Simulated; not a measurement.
# Pt2Al2Ge2, a composed functional: a self-consistent calculation at fixed positions

Program: an electronic-structure code (development build), plane waves with its own PAW datasets. The cell is a known structure type with other elements put in, then strained and with its atoms displaced. It was generated, and needn't be a real material.

## Input

Lengths are in Å, energies in eV and positions fractional. Keys for the starting density, mixing and convergence are left out.

```yaml
crystal:
  lattice:
    - [0.080584, 3.831871, -0.006057]
    - [3.938077, 0.080584, -0.055947]
    - [2.10562, 1.966651, -6.593843]
  atoms:
    - { symbol: Pt, position: [0.560806, 0.585965, 0.816611] }
    - { symbol: Pt, position: [0.370547, 0.822206, 0.323761] }
    - { symbol: Al, position: [0.165686, 0.138472, 0.669043] }
    - { symbol: Al, position: [0.895663, 0.442645, 0.160731] }
    - { symbol: Ge, position: [0.973551, 0.967708, 0.017525] }
    - { symbol: Ge, position: [0.73118, 0.268529, 0.492892] }
kpoints:
  mp_grid: { grid: [3, 3, 2], shift: [0, 0, 0] }
magnetization:
  spin_polarized: false
scf:
  occupations: { method: fermi_dirac, width: 0.054 }
hamiltonian:
  pseudopotentials: { kind: paw }
  xc: { preset: r2scan0, exx: 0.249 }
basis:
  ecutwfc: 500
```

## Result

The hybrid ran on the mesh above. Its free energy and density were then corrected to a 5×5×3 mesh, by adding the change that an r2SCAN run showed between the two meshes.

- Free energy: -34747.0062 eV per cell, -5791.1677 eV per atom (its zero depends on the PAW datasets)
- Valence electrons: 70
- k-points at the start of the run: 10
- Spin: not polarised

Electrons near each atom are the smooth valence density's integral over a sphere (radii in Å: Pt 1.40, Al 1.40, Ge 1.40). The spheres may overlap, only waves up to 11 Å⁻¹ are summed, and the values aren't ionic charges.

| Atom | Electrons |
|---|---|
| Pt 1 | 16.93 |
| Pt 2 | 17.00 |
| Al 3 | 2.54 |
| Al 4 | 2.90 |
| Ge 5 | 13.50 |
| Ge 6 | 13.47 |

Long-wave Fourier components of the smooth valence density, as its integral over the cell times exp(-iG·r), in electrons:

| h k l | d, Å | Re | Im |
|---|---|---|---|
| 0 0 1 | 6.561 | -0.61 | -1.60 |
| 0 1 1 | 3.799 | 8.44 | -4.32 |
| 0 1 0 | 3.739 | 3.63 | 8.63 |
| 1 0 1 | 3.678 | 0.36 | -6.44 |
| 1 0 0 | 3.674 | -10.1 | 7.72 |
| 0 0 2 | 3.280 | 4.37 | 15.7 |
| 0 1 2 | 2.968 | 0.46 | -22.1 |
| 1 0 2 | 2.884 | 21.3 | -2.73 |
| 0 1 -1 | 2.884 | 0.79 | 22.3 |
| 1 0 -1 | 2.878 | 19.1 | 1.00 |
| 1 1 1 | 2.803 | -0.53 | 5.44 |
| 1 -1 0 | 2.689 | 0.56 | 1.92 |
| 1 1 2 | 2.598 | 24.2 | 19.7 |
| 1 1 0 | 2.557 | 25.6 | -13.1 |

This state isn't known to be the ground state.
